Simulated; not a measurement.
# C4N8Hg4, LDA: a self-consistent calculation at fixed positions

Program: an electronic-structure code (development build), plane waves with its own PAW datasets. The cell matches entry 4344236 of the Crystallography Open Database, at 1.023 times its volume per atom.

## Input

Lengths are in Å, energies in eV and positions fractional. Keys for the starting density, mixing and convergence are left out.

```yaml
crystal:
  lattice:
    - [6.904396, 0.0, 0.0]
    - [0.0, 7.03297, 0.0]
    - [-2.20478, 0.0, 5.141151]
  atoms:
    - { symbol: C, position: [0.2313, 0.1197, 0.4342] }
    - { symbol: C, position: [0.2687, 0.6197, 0.5658] }
    - { symbol: C, position: [0.7687, 0.8803, 0.5658] }
    - { symbol: C, position: [0.7313, 0.3803, 0.4342] }
    - { symbol: "N", position: [0.218, 0.1267, 0.1846] }
    - { symbol: "N", position: [0.282, 0.6267, 0.8154] }
    - { symbol: "N", position: [0.782, 0.8733, 0.8154] }
    - { symbol: "N", position: [0.718, 0.3733, 0.1846] }
    - { symbol: "N", position: [0.2996, 0.122, 0.6536] }
    - { symbol: "N", position: [0.2004, 0.622, 0.3464] }
    - { symbol: "N", position: [0.7004, 0.878, 0.3464] }
    - { symbol: "N", position: [0.7996, 0.378, 0.6536] }
    - { symbol: Hg, position: [0.7578, 0.1338, 0.9949] }
    - { symbol: Hg, position: [0.7422, 0.6338, 0.0051] }
    - { symbol: Hg, position: [0.2422, 0.8662, 0.0051] }
    - { symbol: Hg, position: [0.2578, 0.3662, 0.9949] }
kpoints:
  mp_grid: { grid: [3, 3, 4], shift: [0.0, 0.0, 0.0] }
magnetization:
  spin_polarized: false
scf:
  occupations: { method: fermi_dirac, width: 0.0226 }
  lower_state_search: "off"
hamiltonian:
  pseudopotentials: { kind: paw }
  xc: lda
basis:
  ecutwfc: 420
```

## Result

- Free energy: -58042.0226 eV per cell, -3627.6264 eV per atom (its zero depends on the PAW datasets)
- Energy extrapolated to zero smearing: -58042.0226 eV per cell
- Valence electrons: 136
- k-points at the start of the run: 14
- Spin: not polarised

Electrons near each atom are the smooth valence density's integral over a sphere (radii in Å: C 1.06, N 1.02, Hg 1.40). The spheres may overlap, only waves up to 11 Å⁻¹ are summed, and the values aren't ionic charges.

| Atom | Electrons |
|---|---|
| C 1 | 5.19 |
| C 2 | 5.19 |
| C 3 | 5.19 |
| C 4 | 5.19 |
| N 5 | 5.12 |
| N 6 | 5.12 |
| N 7 | 5.12 |
| N 8 | 5.12 |
| N 9 | 5.39 |
| N 10 | 5.39 |
| N 11 | 5.39 |
| N 12 | 5.39 |
| Hg 13 | 18.62 |
| Hg 14 | 18.62 |
| Hg 15 | 18.62 |
| Hg 16 | 18.62 |

Long-wave Fourier components of the smooth valence density, as its integral over the cell times exp(-iG·r), in electrons:

| h k l | d, Å | Re | Im |
|---|---|---|---|
| 0 0 1 | 5.141 | 52.2 | 0.00 |
| 1 1 0 | 4.711 | 1.68 | 0.00 |
| 1 -1 0 | 4.711 | 1.68 | 0.00 |
| 0 1 1 | 4.150 | -2.87 | 0.00 |
| 0 1 -1 | 4.150 | 2.87 | 0.00 |
| 1 1 -1 | 4.127 | 9.61 | 0.00 |
| 1 -1 -1 | 4.127 | 9.61 | 0.00 |
| 0 2 0 | 3.517 | -5.21 | 0.00 |
| 2 0 -1 | 3.355 | -30.5 | 0.00 |
| 2 0 0 | 3.173 | -84.9 | 0.00 |
| 1 2 0 | 3.076 | 14.9 | 0.00 |
| 1 -2 0 | 3.076 | -14.9 | 0.00 |
| 1 1 1 | 3.056 | -0.68 | 0.00 |
| 1 -1 1 | 3.056 | -0.68 | 0.00 |

This state isn't known to be the ground state.
